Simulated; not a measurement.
# Al4P4, a composed functional: a self-consistent calculation at fixed positions

Program: an electronic-structure code (development build), plane waves with its own PAW datasets. The cell is a known structure type with other elements put in, then strained and with its atoms displaced. It was generated, and needn't be a real material.

## Input

Lengths are in Å, energies in eV and positions fractional. Keys for the starting density, mixing and convergence are left out.

```yaml
crystal:
  lattice:
    - [6.229105, 8.0e-05, -6.2e-05]
    - [7.4e-05, 5.747276, -4.6e-05]
    - [-3.5e-05, -2.8e-05, 3.489988]
  atoms:
    - { symbol: Al, position: [0.205068, 0.020259, 0.200611] }
    - { symbol: Al, position: [0.800312, 0.936582, 0.738241] }
    - { symbol: Al, position: [0.695472, 0.500624, 0.866069] }
    - { symbol: Al, position: [0.295217, 0.512687, 0.190487] }
    - { symbol: P, position: [0.501778, 0.179767, 0.100477] }
    - { symbol: P, position: [0.385535, 0.739894, 0.776787] }
    - { symbol: P, position: [0.030208, 0.292564, 0.727748] }
    - { symbol: P, position: [0.895209, 0.690542, 0.263545] }
kpoints:
  mp_grid: { grid: [3, 3, 5], shift: [0.5, 0.5, 0.0] }
magnetization:
  spin_polarized: false
scf:
  occupations: { method: fermi_dirac }
  lower_state_search: "off"
hamiltonian:
  pseudopotentials: { kind: paw }
  xc:
    exchange: { pbe: { weight: 1.0, kappa: 0.907, mu: 0.2729 } }
    correlation: lyp
basis:
  ecutwfc: 420
```

## Result

- Free energy: -5252.1889 eV per cell, -656.5236 eV per atom (its zero depends on the PAW datasets)
- Energy extrapolated to zero smearing: -5252.1630 eV per cell
- Valence electrons: 32
- k-points at the start of the run: 23
- Spin: not polarised

Electrons near each atom are the smooth valence density's integral over a sphere (radii in Å: Al 1.40, P 1.39). The spheres may overlap, only waves up to 11 Å⁻¹ are summed, and the values aren't ionic charges.

| Atom | Electrons |
|---|---|
| Al 1 | 2.48 |
| Al 2 | 2.34 |
| Al 3 | 2.62 |
| Al 4 | 2.71 |
| P 5 | 4.92 |
| P 6 | 5.04 |
| P 7 | 4.70 |
| P 8 | 5.01 |

Long-wave Fourier components of the smooth valence density, as its integral over the cell times exp(-iG·r), in electrons:

| h k l | d, Å | Re | Im |
|---|---|---|---|
| 1 0 0 | 6.229 | -0.02 | -0.98 |
| 0 1 0 | 5.747 | -1.20 | 0.85 |
| 1 1 0 | 4.224 | -2.13 | -0.54 |
| 1 -1 0 | 4.224 | -0.48 | -0.34 |
| 0 0 1 | 3.490 | 3.09 | 0.80 |
| 2 0 0 | 3.115 | 2.70 | 3.37 |
| 1 0 -1 | 3.045 | -3.37 | -0.41 |
| 1 0 1 | 3.045 | -1.38 | -0.23 |
| 0 1 -1 | 2.983 | -0.15 | -0.56 |
| 0 1 1 | 2.983 | 0.70 | -1.29 |
| 0 2 0 | 2.874 | -4.19 | -1.89 |
| 2 1 0 | 2.738 | -3.42 | -2.84 |
| 2 -1 0 | 2.738 | 3.80 | 1.86 |
| 1 1 -1 | 2.691 | -3.68 | -1.23 |

This state isn't known to be the ground state.
